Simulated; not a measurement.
# Na5HO6, PBE: a self-consistent calculation at fixed positions

Program: an electronic-structure code (development build), plane waves with its own PAW datasets. The cell is a known structure type with other elements put in, then strained and with its atoms displaced. It was generated, and needn't be a real material.

## Input

Lengths are in Å, energies in eV and positions fractional. Keys for the starting density, mixing and convergence are left out.

```yaml
crystal:
  lattice:
    - [2.70423, 4.328537, 0.057985]
    - [2.781218, -4.378688, -0.063611]
    - [1.944118, -0.090625, -5.174871]
  atoms:
    - { symbol: Na, position: [0.681246, 0.350495, 0.992263] }
    - { symbol: Na, position: [0.307651, 0.62738, 0.991402] }
    - { symbol: Na, position: [0.823905, 0.210184, 0.481289] }
    - { symbol: Na, position: [0.185612, 0.838954, 0.495046] }
    - { symbol: Na, position: [0.491171, 0.469605, 0.515148] }
    - { symbol: H, position: [0.01615, 0.993889, 0.984302] }
    - { symbol: O, position: [0.647004, 0.943717, 0.212102] }
    - { symbol: O, position: [0.06206, 0.356325, 0.811133] }
    - { symbol: O, position: [0.321441, 0.079358, 0.802242] }
    - { symbol: O, position: [0.939167, 0.678232, 0.198115] }
    - { symbol: O, position: [0.779859, 0.813443, 0.809063] }
    - { symbol: O, position: [0.218569, 0.2234, 0.217236] }
kpoints:
  mp_grid: { grid: [4, 4, 4], shift: [0.0, 0.0, 0.0] }
magnetization:
  spin_polarized: false
scf:
  occupations: { method: gaussian, width: 0.1056 }
  lower_state_search: "off"
hamiltonian:
  pseudopotentials: { kind: paw }
  xc: pbe
basis:
  ecutwfc: 420
```

## Result

- Free energy: -10838.4387 eV per cell, -903.2032 eV per atom (its zero depends on the PAW datasets)
- Energy extrapolated to zero smearing: -10838.3642 eV per cell
- Valence electrons: 82
- k-points at the start of the run: 36
- Spin: not polarised

Electrons near each atom are the smooth valence density's integral over a sphere (radii in Å: Na 1.40, H 0.66, O 0.95). The spheres may overlap, only waves up to 11 Å⁻¹ are summed, and the values aren't ionic charges.

| Atom | Electrons |
|---|---|
| Na 1 | 8.95 |
| Na 2 | 9.07 |
| Na 3 | 8.55 |
| Na 4 | 8.59 |
| Na 5 | 8.72 |
| H 6 | 0.40 |
| O 7 | 5.37 |
| O 8 | 5.44 |
| O 9 | 5.44 |
| O 10 | 5.42 |
| O 11 | 5.38 |
| O 12 | 5.42 |

Long-wave Fourier components of the smooth valence density, as its integral over the cell times exp(-iG·r), in electrons:

| h k l | d, Å | Re | Im |
|---|---|---|---|
| 0 0 1 | 5.171 | 3.05 | -0.08 |
| 0 1 0 | 4.435 | -3.69 | -3.48 |
| 1 0 0 | 4.408 | -0.04 | -1.52 |
| 1 -1 0 | 4.352 | -1.39 | -1.25 |
| 0 1 1 | 4.068 | -3.63 | 0.19 |
| 1 0 1 | 3.967 | 1.37 | -0.18 |
| 1 -1 -1 | 3.377 | -1.56 | 0.95 |
| 1 -1 1 | 3.285 | -2.01 | 3.78 |
| 1 0 -1 | 2.960 | -4.26 | 1.17 |
| 0 1 -1 | 2.936 | -7.42 | 3.13 |
| 1 1 1 | 2.711 | -7.52 | 3.08 |
| 0 1 2 | 2.628 | -10.7 | -0.20 |
| 0 0 2 | 2.586 | 12.1 | 4.08 |
| 1 0 2 | 2.578 | -8.33 | 1.91 |

This state isn't known to be the ground state.
